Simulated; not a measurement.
# NW, HSE06: a self-consistent calculation at fixed positions

Program: an electronic-structure code (development build), plane waves with its own PAW datasets. The cell matches entry 1539264 of the Crystallography Open Database, at 0.981 times its volume per atom.

## Input

Lengths are in Å, energies in eV and positions fractional. Keys for the starting density, mixing and convergence are left out.

```yaml
crystal:
  lattice:
    - [1.435973, 2.487176, 0.0]
    - [-1.435973, 2.487176, 0.0]
    - [0.0, 0.0, 2.812322]
  atoms:
    - { symbol: "N", position: [0.0, 0.0, 0.0] }
    - { symbol: W, position: [0.3333, 0.3334, 0.5] }
kpoints:
  mp_grid: { grid: [5, 5, 4], shift: [0, 0, 0] }
magnetization:
  spin_polarized: false
scf:
  occupations: { method: fermi_dirac }
hamiltonian:
  pseudopotentials: { kind: paw }
  xc: hse06
basis:
  ecutwfc: 420
```

## Result

The hybrid ran on the mesh above. Its free energy and density were then corrected to a 7×7×6 mesh, by adding the change that a PBE run showed between the two meshes.

- Free energy: -10769.6180 eV per cell, -5384.8090 eV per atom (its zero depends on the PAW datasets)
- Valence electrons: 19
- k-points at the start of the run: 27
- Spin: not polarised

Electrons near each atom are the smooth valence density's integral over a sphere (radii in Å: N 1.02, W 1.40). The spheres may overlap, only waves up to 11 Å⁻¹ are summed, and the values aren't ionic charges.

| Atom | Electrons |
|---|---|
| N 1 | 5.13 |
| W 2 | 13.00 |

Long-wave Fourier components of the smooth valence density, as its integral over the cell times exp(-iG·r), in electrons:

| h k l | d, Å | Re | Im |
|---|---|---|---|
| 0 0 1 | 2.812 | -3.69 | 0.00 |
| 0 1 0 | 2.487 | -0.06 | -4.88 |
| 1 0 0 | 2.487 | -0.06 | -4.88 |
| 1 1 0 | 2.487 | -0.06 | 4.88 |
| 0 1 1 | 1.863 | 3.49 | 2.86 |
| 0 1 -1 | 1.863 | 3.49 | 2.86 |
| 1 0 1 | 1.863 | 3.49 | 2.86 |
| 1 0 -1 | 1.863 | 3.49 | 2.86 |
| 1 1 1 | 1.863 | 3.49 | -2.86 |
| 1 1 -1 | 1.863 | 3.49 | -2.86 |
| 1 2 0 | 1.436 | 2.43 | 0.00 |
| 1 -1 0 | 1.436 | 2.43 | 0.00 |
| 2 1 0 | 1.436 | 2.43 | 0.00 |
| 0 0 2 | 1.406 | 2.39 | 0.00 |

This state isn't known to be the ground state.
